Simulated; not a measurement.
# Sn6Gd2, PBE: a self-consistent calculation at fixed positions

Program: an electronic-structure code (development build), plane waves with its own PAW datasets. The cell matches entry 1522913 of the Crystallography Open Database, at 1.032 times its volume per atom.

## Input

Lengths are in Å, energies in eV and positions fractional. Keys for the starting density, mixing and convergence are left out.

```yaml
crystal:
  lattice:
    - [-4.40119207, 0.0, 0.0]
    - [0.0, -2.22520318, 11.13839524]
    - [0.0, 2.22520318, 11.13839524]
  atoms:
    - { symbol: Sn, position: [0.5, 0.905, 0.905], spin: 0.0 }
    - { symbol: Sn, position: [0.0, 0.265, 0.265], spin: 0.0 }
    - { symbol: Gd, position: [0.5, 0.775, 0.775], spin: 7.0 }
    - { symbol: Sn, position: [0.5, 0.155, 0.155], spin: 0.0 }
    - { symbol: Gd, position: [0.0, 0.0, 0.0], spin: -7.0 }
    - { symbol: Sn, position: [0.0, 0.632, 0.632], spin: 0.0 }
    - { symbol: Sn, position: [0.5, 0.54, 0.54], spin: 0.0 }
    - { symbol: Sn, position: [0.0, 0.394, 0.394], spin: 0.0 }
kpoints:
  mp_grid: { grid: [4, 4, 4], shift: [0.5, 0.5, 0.5] }
magnetization:
  spin_polarized: true
scf:
  occupations: { method: methfessel_paxton, width: 0.0149 }
hamiltonian:
  pseudopotentials: { kind: paw }
  xc: pbe
basis:
  ecutwfc: 420
```

## Result

- Free energy: -54811.7799 eV per cell, -6851.4725 eV per atom (its zero depends on the PAW datasets)
- Energy extrapolated to zero smearing: -54811.7800 eV per cell
- Valence electrons: 120
- k-points at the start of the run: 12
- Spin: collinear
- Total spin moment of the cell: about -0.1 μB

Electrons near each atom are the smooth valence density's integral over a sphere (radii in Å: Sn 1.40, Gd 1.40). The spheres may overlap, only waves up to 11 Å⁻¹ are summed, and the values aren't ionic charges. The spin moments are the program's own, from other spheres that don't overlap.

| Atom | Electrons | Spin moment, μB |
|---|---|---|
| Sn 1 | 12.36 | 0.00 |
| Sn 2 | 12.37 | -0.04 |
| Gd 3 | 15.74 | 6.90 |
| Sn 4 | 12.16 | 0.01 |
| Gd 5 | 15.76 | -6.97 |
| Sn 6 | 12.21 | 0.00 |
| Sn 7 | 12.27 | 0.02 |
| Sn 8 | 12.22 | -0.01 |

Long-wave Fourier components of the smooth valence density, as its integral over the cell times exp(-iG·r), in electrons:

| h k l | d, Å | Re | Im |
|---|---|---|---|
| 0 1 1 | 11.138 | 1.40 | 1.07 |
| 0 2 2 | 5.569 | 5.30 | 0.46 |
| 1 0 0 | 4.401 | 0.04 | 0.00 |
| 0 0 1 | 4.364 | 3.60 | 3.82 |
| 0 1 0 | 4.364 | 3.60 | 3.82 |
| 1 1 1 | 4.093 | 7.71 | 2.52 |
| 1 -1 -1 | 4.093 | 7.71 | -2.52 |
| 0 1 2 | 3.817 | 2.52 | 9.54 |
| 0 2 1 | 3.817 | 2.52 | 9.54 |
| 0 3 3 | 3.713 | -6.28 | 7.57 |
| 1 2 2 | 3.453 | 2.06 | 4.52 |
| 1 -2 -2 | 3.453 | 2.06 | -4.52 |
| 0 2 3 | 3.149 | 17.7 | 12.2 |
| 0 3 2 | 3.149 | 17.7 | 12.2 |

This state isn't known to be the ground state.
